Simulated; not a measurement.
# GdN4H12, a composed functional: a self-consistent calculation at fixed positions

Program: an electronic-structure code (development build), plane waves with its own PAW datasets. The system is an isolated atom, molecule or cluster in a periodic box.

## Input

Lengths are in Å, energies in eV and positions fractional. Keys for the starting density, mixing and convergence are left out.

```yaml
crystal:
  lattice:
    - [11.679627, 0.0, 0.0]
    - [0.0, 12.045577, 0.0]
    - [0.0, 0.0, 12.51087]
  atoms:
    - { symbol: Gd, position: [0.448179609, 0.469739066, 0.486005777], spin: 7 }
    - { symbol: "N", position: [0.661626656, 0.457772884, 0.457577729] }
    - { symbol: H, position: [0.682542443, 0.419574704, 0.389686878] }
    - { symbol: H, position: [0.698292348, 0.539926417, 0.457074173] }
    - { symbol: H, position: [0.697561802, 0.416535442, 0.519943957] }
    - { symbol: "N", position: [0.398764812, 0.664080216, 0.496583678] }
    - { symbol: H, position: [0.417525615, 0.70745836, 0.428894033] }
    - { symbol: H, position: [0.307973155, 0.671884929, 0.50632692] }
    - { symbol: H, position: [0.434990955, 0.701313858, 0.560170841] }
    - { symbol: "N", position: [0.402536377, 0.374022485, 0.649418309] }
    - { symbol: H, position: [0.426491686, 0.29254164, 0.648483227] }
    - { symbol: H, position: [0.439268781, 0.410061568, 0.718338314] }
    - { symbol: H, position: [0.316644216, 0.37519082, 0.666286092] }
    - { symbol: "N", position: [0.35498936, 0.380786711, 0.336273883] }
    - { symbol: H, position: [0.415189166, 0.351762454, 0.281661686] }
    - { symbol: H, position: [0.308223368, 0.317389957, 0.358133583] }
    - { symbol: H, position: [0.301707652, 0.432041471, 0.296251916] }
kpoints:
  mp_grid: { grid: [1, 1, 1], shift: [0.0, 0.0, 0.0] }
magnetization:
  spin_polarized: true
scf:
  occupations: { method: gaussian, width: 0.0379 }
hamiltonian:
  pseudopotentials: { kind: paw }
  xc: { exchange: b88, correlation: none }
basis:
  ecutwfc: 420
```

## Result

- Free energy: -10962.5460 eV per cell, -644.8556 eV per atom (its zero depends on the PAW datasets)
- Energy extrapolated to zero smearing: -10962.5362 eV per cell
- Valence electrons: 50
- k-points at the start of the run: 1
- Spin: collinear
- Total spin moment of the cell: about 7.3 μB

Electrons near each atom are the smooth valence density's integral over a sphere (radii in Å: Gd 1.40, N 1.02, H 0.66). The spheres may overlap, only waves up to 11 Å⁻¹ are summed, and the values aren't ionic charges. The spin moments are the program's own, from other spheres that don't overlap.

| Atom | Electrons | Spin moment, μB |
|---|---|---|
| Gd 1 | 15.73 | 6.52 |
| N 2 | 5.43 | 0.00 |
| H 3 | 1.00 | 0.00 |
| H 4 | 0.85 | 0.00 |
| H 5 | 0.96 | 0.00 |
| N 6 | 5.44 | 0.00 |
| H 7 | 0.95 | 0.00 |
| H 8 | 0.86 | 0.00 |
| H 9 | 0.97 | 0.00 |
| N 10 | 5.44 | 0.00 |
| H 11 | 0.95 | 0.00 |
| H 12 | 0.88 | 0.00 |
| H 13 | 0.94 | 0.00 |
| N 14 | 5.51 | 0.00 |
| H 15 | 0.91 | 0.00 |
| H 16 | 1.03 | 0.00 |
| H 17 | 0.97 | 0.00 |

Long-wave Fourier components of the smooth valence density, as its integral over the cell times exp(-iG·r), in electrons:

| h k l | d, Å | Re | Im |
|---|---|---|---|
| 0 0 1 | 12.511 | -39.7 | -3.92 |
| 0 1 0 | 12.046 | -38.1 | -9.22 |
| 1 0 0 | 11.680 | -36.2 | -13.7 |
| 0 1 1 | 8.677 | 30.2 | 7.47 |
| 0 1 -1 | 8.677 | 31.9 | 0.25 |
| 1 0 1 | 8.537 | 29.0 | 9.83 |
| 1 0 -1 | 8.537 | 29.9 | 7.31 |
| 1 1 0 | 8.385 | 25.4 | 14.1 |
| 1 -1 0 | 8.385 | 30.4 | 2.05 |
| 1 1 1 | 6.965 | -24.2 | -8.15 |
| 1 1 -1 | 6.965 | -23.8 | -6.09 |
| 1 -1 1 | 6.965 | -22.2 | -4.15 |
| 1 -1 -1 | 6.965 | -23.1 | -0.27 |
| 0 0 2 | 6.255 | 20.7 | 5.71 |

This state isn't known to be the ground state.
